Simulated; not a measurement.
# Rh6CaAs4, PBE: a self-consistent calculation at fixed positions

Program: an electronic-structure code (development build), plane waves with its own PAW datasets. The cell is a slab in vacuum. It was generated, and needn't be a real material.

## Input

Lengths are in Å, energies in eV and positions fractional. Keys for the starting density, mixing and convergence are left out.

```yaml
crystal:
  lattice:
    - [3.839114, 0.0, 0.0]
    - [0.058455, 6.989915, 0.0]
    - [0.0, 0.0, 14.392256]
  atoms:
    - { symbol: Rh, position: [0.087618, 0.17591, 0.315942] }
    - { symbol: Rh, position: [0.014385, 0.562401, 0.316827] }
    - { symbol: Rh, position: [0.03279, 0.37665, 0.147778] }
    - { symbol: Ca, position: [0.024908, 0.871465, 0.1206] }
    - { symbol: As, position: [0.454182, 0.567264, 0.205519] }
    - { symbol: As, position: [0.559372, 0.142826, 0.194263] }
    - { symbol: As, position: [0.591271, 0.372046, 0.376941] }
    - { symbol: As, position: [0.108205, 0.850773, 0.390817] }
    - { symbol: Rh, position: [0.56378, 0.180211, 0.013977] }
    - { symbol: Rh, position: [0.526876, 0.571094, 0.02381] }
    - { symbol: Rh, position: [0.527617, 0.895252, 0.28994] }
kpoints:
  mp_grid: { grid: [5, 3, 1], shift: [0.0, 0.0, 0.0] }
magnetization:
  spin_polarized: false
scf:
  occupations: { method: fermi_dirac }
  lower_state_search: "off"
hamiltonian:
  pseudopotentials: { kind: paw }
  xc: pbe
basis:
  ecutwfc: 420
```

## Result

- Free energy: -59656.8142 eV per cell, -5423.3467 eV per atom (its zero depends on the PAW datasets)
- Energy extrapolated to zero smearing: -59656.6528 eV per cell
- Valence electrons: 172
- k-points at the start of the run: 8
- Spin: not polarised

Electrons near each atom are the smooth valence density's integral over a sphere (radii in Å: Rh 1.40, Ca 1.40, As 1.40). The spheres may overlap, only waves up to 11 Å⁻¹ are summed, and the values aren't ionic charges.

| Atom | Electrons |
|---|---|
| Rh 1 | 16.47 |
| Rh 2 | 16.69 |
| Rh 3 | 16.37 |
| Ca 4 | 8.52 |
| As 5 | 14.52 |
| As 6 | 14.54 |
| As 7 | 14.20 |
| As 8 | 14.44 |
| Rh 9 | 15.90 |
| Rh 10 | 15.93 |
| Rh 11 | 16.73 |

Long-wave Fourier components of the smooth valence density, as its integral over the cell times exp(-iG·r), in electrons:

| h k l | d, Å | Re | Im |
|---|---|---|---|
| 0 0 1 | 14.392 | 19.6 | -118 |
| 0 0 2 | 7.196 | -27.3 | 10.6 |
| 0 1 0 | 6.990 | -12.9 | -14.3 |
| 0 1 1 | 6.288 | -16.6 | -5.43 |
| 0 1 -1 | 6.288 | -2.24 | -18.4 |
| 0 1 2 | 5.014 | -11.4 | 5.69 |
| 0 1 -2 | 5.014 | 4.25 | -8.57 |
| 0 0 3 | 4.797 | 38.5 | -7.30 |
| 0 1 3 | 3.955 | 0.67 | 6.43 |
| 0 1 -3 | 3.955 | 0.90 | -4.15 |
| 1 0 0 | 3.839 | -16.5 | -2.28 |
| 1 0 1 | 3.709 | -30.7 | 9.69 |
| 1 0 -1 | 3.709 | -18.0 | 7.89 |
| 0 0 4 | 3.598 | -5.50 | -14.2 |

This state isn't known to be the ground state.
